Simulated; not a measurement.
# Fe2Ti4O10, PBE +U: a self-consistent calculation at fixed positions

Program: an electronic-structure code (development build), plane waves with its own PAW datasets. The cell matches entry 2002318 of the Crystallography Open Database, at 1.032 times its volume per atom.

## Input

Lengths are in Å, energies in eV and positions fractional. Keys for the starting density, mixing and convergence are left out.

```yaml
crystal:
  lattice:
    - [1.89751233, 4.9569731, 0.0]
    - [1.89751233, -4.9569731, 0.0]
    - [0.0, 0.0, -10.19786578]
  atoms:
    - { symbol: Fe, position: [0.1928, 0.8072, 0.75], spin: 4.0 }
    - { symbol: Fe, position: [0.8072, 0.1928, 0.25], spin: -4.0 }
    - { symbol: Ti, position: [0.1342, 0.8658, 0.4345], spin: 1.0 }
    - { symbol: Ti, position: [0.8658, 0.1342, 0.9345], spin: -1.0 }
    - { symbol: Ti, position: [0.8658, 0.1342, 0.5655], spin: 1.0 }
    - { symbol: Ti, position: [0.1342, 0.8658, 0.0655], spin: -1.0 }
    - { symbol: O, position: [0.7838, 0.2162, 0.75] }
    - { symbol: O, position: [0.2162, 0.7838, 0.25] }
    - { symbol: O, position: [0.0456, 0.9544, 0.8864] }
    - { symbol: O, position: [0.9544, 0.0456, 0.3864] }
    - { symbol: O, position: [0.9544, 0.0456, 0.1136] }
    - { symbol: O, position: [0.0456, 0.9544, 0.6136] }
    - { symbol: O, position: [0.3148, 0.6852, 0.9388] }
    - { symbol: O, position: [0.6852, 0.3148, 0.4388] }
    - { symbol: O, position: [0.6852, 0.3148, 0.0612] }
    - { symbol: O, position: [0.3148, 0.6852, 0.5612] }
kpoints:
  mp_grid: { grid: [5, 5, 2], shift: [0.5, 0.5, 0.0] }
magnetization:
  spin_polarized: true
scf:
  occupations: { method: fermi_dirac }
hamiltonian:
  pseudopotentials: { kind: paw }
  xc: pbe
  hubbard:
    projectors: all-electron-ortho-atomic
    sites:
      - { species: Fe, l: d, u_eff: 6.14 }
      - { species: Ti, l: d, u_eff: 2.2 }
basis:
  ecutwfc: 420
```

## Result

- Free energy: -24639.3438 eV per cell, -1539.9590 eV per atom (its zero depends on the PAW datasets)
- Energy extrapolated to zero smearing: -24639.3438 eV per cell
- Valence electrons: 140
- k-points at the start of the run: 18
- Spin: collinear
- Total spin moment of the cell: about 0.0 μB

Electrons near each atom are the smooth valence density's integral over a sphere (radii in Å: Fe 1.40, Ti 1.40, O 0.95). The spheres may overlap, only waves up to 11 Å⁻¹ are summed, and the values aren't ionic charges. The spin moments are the program's own, from other spheres that don't overlap.

| Atom | Electrons | Spin moment, μB |
|---|---|---|
| Fe 1 | 15.46 | 3.39 |
| Fe 2 | 15.46 | -3.39 |
| Ti 3 | 11.69 | -0.02 |
| Ti 4 | 11.69 | 0.02 |
| Ti 5 | 11.69 | 0.02 |
| Ti 6 | 11.69 | -0.02 |
| O 7 | 5.74 | 0.03 |
| O 8 | 5.74 | -0.03 |
| O 9 | 5.75 | 0.01 |
| O 10 | 5.75 | -0.01 |
| O 11 | 5.75 | -0.01 |
| O 12 | 5.75 | 0.01 |
| O 13 | 5.76 | 0.02 |
| O 14 | 5.76 | -0.02 |
| O 15 | 5.76 | -0.02 |
| O 16 | 5.76 | 0.02 |

Long-wave Fourier components of the smooth valence density, as its integral over the cell times exp(-iG·r), in electrons:

| h k l | d, Å | Re | Im |
|---|---|---|---|
| 0 0 2 | 5.099 | 6.34 | 0.00 |
| 1 -1 0 | 4.957 | -31.5 | 0.00 |
| 1 -1 1 | 4.458 | 0.56 | 0.00 |
| 1 -1 -1 | 4.458 | -0.56 | 0.00 |
| 1 -1 2 | 3.554 | 17.7 | 0.00 |
| 1 -1 -2 | 3.554 | 17.7 | 0.00 |
| 0 1 0 | 3.544 | 43.0 | 0.00 |
| 1 0 0 | 3.544 | 43.0 | 0.00 |
| 0 1 1 | 3.348 | -13.8 | 0.00 |
| 0 1 -1 | 3.348 | 13.8 | 0.00 |
| 1 0 1 | 3.348 | 13.8 | 0.00 |
| 1 0 -1 | 3.348 | -13.8 | 0.00 |
| 0 1 2 | 2.910 | 0.28 | 0.00 |
| 0 1 -2 | 2.910 | 0.28 | 0.00 |

This state isn't known to be the ground state.
